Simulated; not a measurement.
# SH5, PBE: a self-consistent calculation at fixed positions

Program: an electronic-structure code (development build), plane waves with its own PAW datasets. The system is an isolated atom, molecule or cluster in a periodic box.

## Input

Lengths are in Å, energies in eV and positions fractional. Keys for the starting density, mixing and convergence are left out.

```yaml
crystal:
  lattice:
    - [11.64837, 0.0, 0.0]
    - [0.0, 11.64837, 0.0]
    - [0.0, 0.0, 11.64837]
  atoms:
    - { symbol: S, position: [0.5, 0.5, 0.5] }
    - { symbol: H, position: [0.615915644, 0.5, 0.5] }
    - { symbol: H, position: [0.442042178, 0.600385892, 0.5] }
    - { symbol: H, position: [0.442042178, 0.399614108, 0.5] }
    - { symbol: H, position: [0.5, 0.5, 0.615915644] }
    - { symbol: H, position: [0.5, 0.5, 0.384084356] }
kpoints:
  mp_grid: { grid: [1, 1, 1], shift: [0.0, 0.0, 0.0] }
magnetization:
  spin_polarized: false
scf:
  occupations: { method: fermi_dirac, width: 0.0348 }
  lower_state_search: "off"
hamiltonian:
  pseudopotentials: { kind: paw }
  xc: pbe
basis:
  ecutwfc: 420
```

## Result

- Free energy: -975.3890 eV per cell, -162.5648 eV per atom (its zero depends on the PAW datasets)
- Energy extrapolated to zero smearing: -975.3649 eV per cell
- Valence electrons: 11
- k-points at the start of the run: 1
- Spin: not polarised

Electrons near each atom are the smooth valence density's integral over a sphere (radii in Å: S 1.32, H 0.66). The spheres may overlap, only waves up to 11 Å⁻¹ are summed, and the values aren't ionic charges.

| Atom | Electrons |
|---|---|
| S 1 | 6.51 |
| H 2 | 0.77 |
| H 3 | 0.77 |
| H 4 | 0.77 |
| H 5 | 0.85 |
| H 6 | 0.85 |

Long-wave Fourier components of the smooth valence density, as its integral over the cell times exp(-iG·r), in electrons:

| h k l | d, Å | Re | Im |
|---|---|---|---|
| 0 0 1 | 11.648 | -9.82 | 0.00 |
| 0 1 0 | 11.648 | -10.0 | 0.00 |
| 1 0 0 | 11.648 | -10.0 | -0.05 |
| 0 1 1 | 8.237 | 8.97 | 0.00 |
| 0 1 -1 | 8.237 | 8.97 | 0.00 |
| 1 0 1 | 8.237 | 8.97 | 0.05 |
| 1 0 -1 | 8.237 | 8.97 | 0.05 |
| 1 1 0 | 8.237 | 9.18 | -0.09 |
| 1 -1 0 | 8.237 | 9.18 | -0.09 |
| 1 1 1 | 6.725 | -8.22 | 0.09 |
| 1 1 -1 | 6.725 | -8.22 | 0.09 |
| 1 -1 1 | 6.725 | -8.22 | 0.09 |
| 1 -1 -1 | 6.725 | -8.22 | 0.09 |
| 0 0 2 | 5.824 | 7.22 | 0.00 |

This state isn't known to be the ground state.
